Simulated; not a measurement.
# Ge2Bi2P4, r2SCAN: a self-consistent calculation at fixed positions

Program: an electronic-structure code (development build), plane waves with its own PAW datasets. The cell is a known structure type with other elements put in, at an estimated volume. It was generated, and needn't be a real material.

## Input

Lengths are in Å, energies in eV and positions fractional. Keys for the starting density, mixing and convergence are left out.

```yaml
crystal:
  lattice:
    - [0.0, 6.00308, 0.0]
    - [6.00308, 0.0, 0.0]
    - [3.00154, 3.00154, -5.631157]
  atoms:
    - { symbol: Ge, position: [0.5, 0.5, 0.0] }
    - { symbol: Ge, position: [0.25, 0.75, 0.5] }
    - { symbol: Bi, position: [0.0, 0.0, 0.0] }
    - { symbol: Bi, position: [0.75, 0.25, 0.5] }
    - { symbol: P, position: [0.375, 0.4089, 0.75] }
    - { symbol: P, position: [0.5911, 0.125, 0.25] }
    - { symbol: P, position: [0.875, 0.8411, 0.75] }
    - { symbol: P, position: [0.1589, 0.625, 0.25] }
kpoints:
  mp_grid: { grid: [4, 4, 3], shift: [0.0, 0.0, 0.0] }
magnetization:
  spin_polarized: false
scf:
  occupations: { method: fermi_dirac }
  lower_state_search: "off"
hamiltonian:
  pseudopotentials: { kind: paw }
  xc: r2scan
basis:
  ecutwfc: 500
```

## Result

- Free energy: -36461.2630 eV per cell, -4557.6579 eV per atom (its zero depends on the PAW datasets)
- Energy extrapolated to zero smearing: -36461.1744 eV per cell
- Valence electrons: 78
- k-points at the start of the run: 17
- Spin: not polarised

Electrons near each atom are the smooth valence density's integral over a sphere (radii in Å: Ge 1.40, Bi 1.40, P 1.39). The spheres may overlap, only waves up to 11 Å⁻¹ are summed, and the values aren't ionic charges.

| Atom | Electrons |
|---|---|
| Ge 1 | 12.99 |
| Ge 2 | 12.99 |
| Bi 3 | 12.89 |
| Bi 4 | 12.89 |
| P 5 | 4.53 |
| P 6 | 4.53 |
| P 7 | 4.53 |
| P 8 | 4.53 |

Long-wave Fourier components of the smooth valence density, as its integral over the cell times exp(-iG·r), in electrons:

| h k l | d, Å | Re | Im |
|---|---|---|---|
| 0 1 0 | 5.298 | -1.38 | 1.38 |
| 0 1 1 | 5.298 | -1.38 | -1.38 |
| 1 0 0 | 5.298 | -1.38 | -1.38 |
| 1 0 1 | 5.298 | -1.38 | 1.38 |
| 1 1 0 | 3.390 | 38.2 | 8.85 |
| 1 1 2 | 3.390 | 38.2 | -8.85 |
| 1 -1 1 | 3.390 | 38.2 | 8.85 |
| 1 -1 -1 | 3.390 | 38.2 | -8.85 |
| 0 1 2 | 3.183 | -0.92 | 0.93 |
| 0 1 -1 | 3.183 | -0.92 | -0.92 |
| 1 0 2 | 3.183 | -0.93 | -0.92 |
| 1 0 -1 | 3.183 | -0.92 | 0.92 |
| 0 2 1 | 3.002 | 28.3 | 0.00 |
| 2 0 1 | 3.002 | 28.3 | 0.00 |

This state isn't known to be the ground state.
